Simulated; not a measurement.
# RuO3Y, PBE: a self-consistent calculation at fixed positions

Program: an electronic-structure code (development build), plane waves with its own PAW datasets. The cell is a known structure type with other elements put in, at an estimated volume. It was generated, and needn't be a real material.

## Input

Lengths are in Å, energies in eV and positions fractional. Keys for the starting density, mixing and convergence are left out.

```yaml
crystal:
  lattice:
    - [4.10267478, 0.0, 0.0]
    - [0.0, 4.10267478, 0.0]
    - [0.0, 0.0, 4.10267478]
  atoms:
    - { symbol: Ru, position: [0.0, 0.0, 0.0], spin: 5.0 }
    - { symbol: O, position: [0.5, 0.0, 0.0] }
    - { symbol: O, position: [0.0, 0.5, 0.0] }
    - { symbol: O, position: [0.0, 0.0, 0.5] }
    - { symbol: "Y", position: [0.5, 0.5, 0.5] }
kpoints:
  mp_grid: { grid: [5, 5, 5], shift: [0.0, 0.0, 0.0] }
magnetization:
  spin_polarized: true
scf:
  occupations: { method: fermi_dirac, width: 0.0191 }
hamiltonian:
  pseudopotentials: { kind: paw }
  xc: pbe
basis:
  ecutwfc: 420
```

## Result

- Free energy: -11430.0369 eV per cell, -2286.0074 eV per atom (its zero depends on the PAW datasets)
- Energy extrapolated to zero smearing: -11430.0323 eV per cell
- Valence electrons: 45
- k-points at the start of the run: 10
- Spin: collinear
- Total spin moment of the cell: about 1.2 μB

Electrons near each atom are the smooth valence density's integral over a sphere (radii in Å: Ru 1.40, O 0.95, Y 1.40). The spheres may overlap, only waves up to 11 Å⁻¹ are summed, and the values aren't ionic charges. The spin moments are the program's own, from other spheres that don't overlap.

| Atom | Electrons | Spin moment, μB |
|---|---|---|
| Ru 1 | 15.44 | 0.78 |
| O 2 | 5.63 | 0.06 |
| O 3 | 5.63 | 0.06 |
| O 4 | 5.63 | 0.06 |
| Y 5 | 8.46 | 0.01 |

Long-wave Fourier components of the smooth valence density, as the integral over the cell of the density times exp(-iG·r), in electrons:

| h k l | d, Å | Re | Im |
|---|---|---|---|
| 0 0 1 | 4.103 | 10.2 | 0.00 |
| 0 1 0 | 4.103 | 10.2 | 0.00 |
| 1 0 0 | 4.103 | 10.2 | 0.00 |
| 0 1 1 | 2.901 | 9.80 | 0.00 |
| 0 1 -1 | 2.901 | 9.80 | 0.00 |
| 1 0 1 | 2.901 | 9.80 | 0.00 |
| 1 0 -1 | 2.901 | 9.80 | 0.00 |
| 1 1 0 | 2.901 | 9.80 | 0.00 |
| 1 -1 0 | 2.901 | 9.80 | 0.00 |
| 1 1 1 | 2.369 | -7.39 | 0.00 |
| 1 1 -1 | 2.369 | -7.39 | 0.00 |
| 1 -1 1 | 2.369 | -7.39 | 0.00 |
| 1 -1 -1 | 2.369 | -7.39 | 0.00 |
| 0 0 2 | 2.051 | 18.2 | 0.00 |

This state isn't known to be the ground state.
